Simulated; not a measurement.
# Ag2Ga2S4, PBE: a self-consistent calculation at fixed positions

Program: an electronic-structure code (development build), plane waves with its own PAW datasets. The cell matches entry 1509348 of the Crystallography Open Database, at 0.980 times its volume per atom.

## Input

Lengths are in Å, energies in eV and positions fractional. Keys for the starting density, mixing and convergence are left out.

```yaml
crystal:
  lattice:
    - [0.0, 5.704969, 0.0]
    - [5.704969, 0.0, 0.0]
    - [2.852484, 2.852484, -5.096028]
  atoms:
    - { symbol: Ag, position: [0.0, 0.0, 0.0] }
    - { symbol: Ag, position: [0.75, 0.25, 0.5] }
    - { symbol: Ga, position: [0.5, 0.5, 0.0] }
    - { symbol: Ga, position: [0.25, 0.75, 0.5] }
    - { symbol: S, position: [0.375, 0.405, 0.75] }
    - { symbol: S, position: [0.595, 0.125, 0.25] }
    - { symbol: S, position: [0.875, 0.845, 0.75] }
    - { symbol: S, position: [0.155, 0.625, 0.25] }
kpoints:
  mp_grid: { grid: [4, 4, 4], shift: [0.0, 0.0, 0.0] }
magnetization:
  spin_polarized: false
scf:
  occupations: { method: fermi_dirac }
  lower_state_search: "off"
hamiltonian:
  pseudopotentials: { kind: paw }
  xc: pbe
basis:
  ecutwfc: 420
```

## Result

- Free energy: -26359.3649 eV per cell, -3294.9206 eV per atom (its zero depends on the PAW datasets)
- Energy extrapolated to zero smearing: -26359.3646 eV per cell
- Valence electrons: 88
- k-points at the start of the run: 13
- Spin: not polarised

Electrons near each atom are the smooth valence density's integral over a sphere (radii in Å: Ag 1.40, Ga 1.40, S 1.32). The spheres may overlap, only waves up to 11 Å⁻¹ are summed, and the values aren't ionic charges.

| Atom | Electrons |
|---|---|
| Ag 1 | 18.12 |
| Ag 2 | 18.12 |
| Ga 3 | 12.30 |
| Ga 4 | 12.30 |
| S 5 | 5.47 |
| S 6 | 5.47 |
| S 7 | 5.47 |
| S 8 | 5.47 |

Long-wave Fourier components of the smooth valence density, as its integral over the cell times exp(-iG·r), in electrons:

| h k l | d, Å | Re | Im |
|---|---|---|---|
| 0 1 1 | 4.978 | 3.96 | 3.96 |
| 1 0 1 | 4.978 | 3.96 | -3.96 |
| 0 1 0 | 4.978 | 3.96 | -3.96 |
| 1 0 0 | 4.978 | 3.96 | 3.96 |
| 1 -1 1 | 3.163 | 44.7 | 11.3 |
| 1 1 2 | 3.163 | 44.7 | -11.3 |
| 1 -1 -1 | 3.163 | 44.7 | -11.3 |
| 1 1 0 | 3.163 | 44.7 | 11.3 |
| 0 1 2 | 2.919 | 4.24 | -4.24 |
| 0 1 -1 | 2.919 | 4.24 | 4.24 |
| 1 0 2 | 2.919 | 4.24 | 4.24 |
| 1 0 -1 | 2.919 | 4.24 | -4.24 |
| 0 2 1 | 2.853 | 32.7 | 0.00 |
| 2 0 1 | 2.853 | 32.7 | 0.00 |

This state isn't known to be the ground state.
